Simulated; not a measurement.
# KNbO3, PBEsol with spin-orbit coupling: a self-consistent calculation at fixed positions

Program: an electronic-structure code (development build), plane waves with its own PAW datasets. The cell is a known structure type with other elements put in, then strained and with its atoms displaced. It was generated, and needn't be a real material.

## Input

Lengths are in Å, energies in eV and positions fractional. Keys for the starting density, mixing and convergence are left out.

```yaml
crystal:
  lattice:
    - [-3.731638, 0.001368, -0.015585]
    - [0.012446, -2.772044, 2.731373]
    - [0.01045, 2.762017, 2.721417]
  atoms:
    - { symbol: K, position: [0.010793, 0.009362, 0.016742] }
    - { symbol: Nb, position: [0.519606, 0.514039, 0.512281], spin: 1, spin_axis: [0.0027, 0.71232, 0.70185] }
    - { symbol: O, position: [0.017842, 0.459564, 0.465397] }
    - { symbol: O, position: [0.484898, 0.959457, 0.510581] }
    - { symbol: O, position: [0.516974, 0.495394, 0.974239] }
kpoints:
  mp_grid: { grid: [5, 5, 5], shift: [0.5, 0.0, 0.0] }
magnetization:
  noncollinear: true
  spin_orbit: true
scf:
  occupations: { method: fermi_dirac, width: 0.0419 }
hamiltonian:
  pseudopotentials: { kind: paw_fr }
  xc: pbesol
basis:
  ecutwfc: 420
```

## Result

- Free energy: -7699.2740 eV per cell, -1539.8548 eV per atom (its zero depends on the PAW datasets)
- Energy extrapolated to zero smearing: -7699.2740 eV per cell
- Valence electrons: 40
- k-points at the start of the run: 125
- Spin: spinor wavefunctions, with every site's spin moment under 0.01 μB

Electrons near each atom are the smooth valence density's integral over a sphere (radii in Å: K 1.40, Nb 1.40, O 0.95). The spheres may overlap, only waves up to 11 Å⁻¹ are summed, and the values aren't ionic charges.

| Atom | Electrons |
|---|---|
| K 1 | 8.04 |
| Nb 2 | 13.12 |
| O 3 | 5.89 |
| O 4 | 5.89 |
| O 5 | 5.86 |

Long-wave Fourier components of the smooth valence density, as the integral over the cell of the density times exp(-iG·r), in electrons:

| h k l | d, Å | Re | Im |
|---|---|---|---|
| 0 1 0 | 3.891 | -7.31 | 0.26 |
| 0 0 1 | 3.877 | -7.24 | 0.09 |
| 1 0 0 | 3.732 | -7.06 | 0.08 |
| 0 1 -1 | 2.767 | 6.75 | -0.48 |
| 0 1 1 | 2.726 | 5.92 | -1.47 |
| 1 -1 0 | 2.702 | 6.57 | 1.40 |
| 1 0 -1 | 2.696 | 6.57 | 3.07 |
| 1 1 0 | 2.685 | 6.34 | -4.20 |
| 1 0 1 | 2.681 | 6.04 | -2.53 |
| 1 -1 1 | 2.223 | 9.34 | -1.11 |
| 1 1 -1 | 2.222 | 9.09 | 0.86 |
| 1 -1 -1 | 2.210 | 8.64 | -3.16 |
| 1 1 1 | 2.193 | 9.03 | 2.99 |
| 0 2 0 | 1.946 | 14.3 | 2.15 |

This state isn't known to be the ground state.
